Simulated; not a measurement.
# Lu4Pb2Ni4, PBE: a self-consistent calculation at fixed positions

Program: an electronic-structure code (development build), plane waves with its own PAW datasets. The cell is a known structure type with other elements put in, at an estimated volume. It was generated, and needn't be a real material.

## Input

Lengths are in Å, energies in eV and positions fractional. Keys for the starting density, mixing and convergence are left out.

```yaml
crystal:
  lattice:
    - [7.440149, 0.0, 0.0]
    - [0.0, 7.440149, 0.0]
    - [0.0, 0.0, 3.495217]
  atoms:
    - { symbol: Lu, position: [0.1727, 0.6727, 0.5] }
    - { symbol: Lu, position: [0.3273, 0.1727, 0.5] }
    - { symbol: Lu, position: [0.8273, 0.3273, 0.5] }
    - { symbol: Lu, position: [0.6727, 0.8273, 0.5] }
    - { symbol: Pb, position: [0.0, 0.0, 0.0] }
    - { symbol: Pb, position: [0.5, 0.5, 0.0] }
    - { symbol: Ni, position: [0.3749, 0.8749, 0.0] }
    - { symbol: Ni, position: [0.1251, 0.3749, 0.0] }
    - { symbol: Ni, position: [0.6251, 0.1251, 0.0] }
    - { symbol: Ni, position: [0.8749, 0.6251, 0.0] }
kpoints:
  mp_grid: { grid: [3, 3, 5], shift: [0.0, 0.0, 0.5] }
magnetization:
  spin_polarized: false
scf:
  occupations: { method: fermi_dirac, width: 0.0207 }
  lower_state_search: "off"
hamiltonian:
  pseudopotentials: { kind: paw }
  xc: pbe
basis:
  ecutwfc: 420
```

## Result

- Free energy: -106106.0218 eV per cell, -10610.6022 eV per atom (its zero depends on the PAW datasets)
- Energy extrapolated to zero smearing: -106106.0178 eV per cell
- Valence electrons: 200
- k-points at the start of the run: 9
- Spin: not polarised

Electrons near each atom are the smooth valence density's integral over a sphere (radii in Å: Lu 1.40, Pb 1.40, Ni 1.38). The spheres may overlap, only waves up to 11 Å⁻¹ are summed, and the values aren't ionic charges.

| Atom | Electrons |
|---|---|
| Lu 1 | 22.90 |
| Lu 2 | 22.90 |
| Lu 3 | 22.90 |
| Lu 4 | 22.90 |
| Pb 5 | 12.16 |
| Pb 6 | 12.16 |
| Ni 7 | 17.64 |
| Ni 8 | 17.64 |
| Ni 9 | 17.64 |
| Ni 10 | 17.64 |

Long-wave Fourier components of the smooth valence density, as the integral over the cell of the density times exp(-iG·r), in electrons:

| h k l | d, Å | Re | Im |
|---|---|---|---|
| 1 1 0 | 5.261 | -29.3 | 0.00 |
| 1 -1 0 | 5.261 | -29.3 | 0.00 |
| 0 2 0 | 3.720 | -25.1 | 0.00 |
| 2 0 0 | 3.720 | -25.1 | 0.00 |
| 0 0 1 | 3.495 | 1.22 | 0.00 |
| 1 2 0 | 3.327 | -12.6 | 0.00 |
| 1 -2 0 | 3.327 | 12.6 | 0.00 |
| 2 1 0 | 3.327 | 12.6 | 0.00 |
| 2 -1 0 | 3.327 | -12.6 | 0.00 |
| 1 1 1 | 2.911 | 2.40 | 0.00 |
| 1 1 -1 | 2.911 | 2.40 | 0.00 |
| 1 -1 1 | 2.911 | 2.40 | 0.00 |
| 1 -1 -1 | 2.911 | 2.40 | 0.00 |
| 2 2 0 | 2.631 | 33.1 | 0.00 |

This state isn't known to be the ground state. Spin polarisation was switched off, and a magnetic state may lie much lower.
